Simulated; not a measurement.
# WCl6K2, BLYP: a self-consistent calculation at fixed positions

Program: an electronic-structure code (development build), plane waves with its own PAW datasets. The cell is a known structure type with other elements put in, then strained and with its atoms displaced. It was generated, and needn't be a real material.

## Input

Lengths are in Å, energies in eV and positions fractional. Keys for the starting density, mixing and convergence are left out.

```yaml
crystal:
  lattice:
    - [-0.026694, 4.908116, 4.951811]
    - [4.905333, -0.034066, 4.959183]
    - [4.906919, 4.917075, -0.035653]
  atoms:
    - { symbol: W, position: [0.9962, 0.000672, 0.021145] }
    - { symbol: Cl, position: [0.770692, 0.214541, 0.238856] }
    - { symbol: Cl, position: [0.241405, 0.746885, 0.248304] }
    - { symbol: Cl, position: [0.244329, 0.767101, 0.741538] }
    - { symbol: Cl, position: [0.781383, 0.242435, 0.757083] }
    - { symbol: Cl, position: [0.228216, 0.238345, 0.772051] }
    - { symbol: Cl, position: [0.768868, 0.779543, 0.209599] }
    - { symbol: K, position: [0.209043, 0.247192, 0.267907] }
    - { symbol: K, position: [0.747501, 0.762193, 0.743445] }
kpoints:
  mp_grid: { grid: [3, 3, 3], shift: [0.0, 0.5, 0.0] }
magnetization:
  spin_polarized: false
scf:
  occupations: { method: fermi_dirac }
  lower_state_search: "off"
hamiltonian:
  pseudopotentials: { kind: paw }
  xc: blyp
basis:
  ecutwfc: 420
```

## Result

- Free energy: -20014.9920 eV per cell, -2223.8880 eV per atom (its zero depends on the PAW datasets)
- Energy extrapolated to zero smearing: -20014.8427 eV per cell
- Valence electrons: 74
- k-points at the start of the run: 14
- Spin: not polarised

Electrons near each atom are the smooth valence density's integral over a sphere (radii in Å: W 1.40, Cl 1.28, K 1.40). The spheres may overlap, only waves up to 11 Å⁻¹ are summed, and the values aren't ionic charges.

| Atom | Electrons |
|---|---|
| W 1 | 12.78 |
| Cl 2 | 6.44 |
| Cl 3 | 6.29 |
| Cl 4 | 6.23 |
| Cl 5 | 6.29 |
| Cl 6 | 6.29 |
| Cl 7 | 6.35 |
| K 8 | 7.79 |
| K 9 | 7.78 |

Long-wave Fourier components of the smooth valence density, as its integral over the cell times exp(-iG·r), in electrons:

| h k l | d, Å | Re | Im |
|---|---|---|---|
| 0 0 1 | 5.722 | 12.8 | -1.15 |
| 0 1 0 | 5.720 | 15.6 | 0.02 |
| 1 0 0 | 5.709 | 16.9 | 0.25 |
| 1 1 1 | 5.668 | 13.2 | -1.25 |
| 1 1 0 | 4.973 | 8.39 | -1.06 |
| 1 0 1 | 4.929 | 7.87 | -0.71 |
| 0 1 1 | 4.919 | 7.94 | -1.66 |
| 0 1 -1 | 3.516 | 11.5 | 1.62 |
| 1 0 -1 | 3.507 | 11.3 | 4.14 |
| 1 -1 0 | 3.491 | 11.5 | 4.43 |
| 1 2 1 | 3.487 | 11.5 | -1.39 |
| 2 1 1 | 3.486 | 11.2 | 2.63 |
| 1 1 2 | 3.473 | 11.1 | -1.65 |
| 1 1 -1 | 3.004 | 5.42 | 1.86 |

This state isn't known to be the ground state.
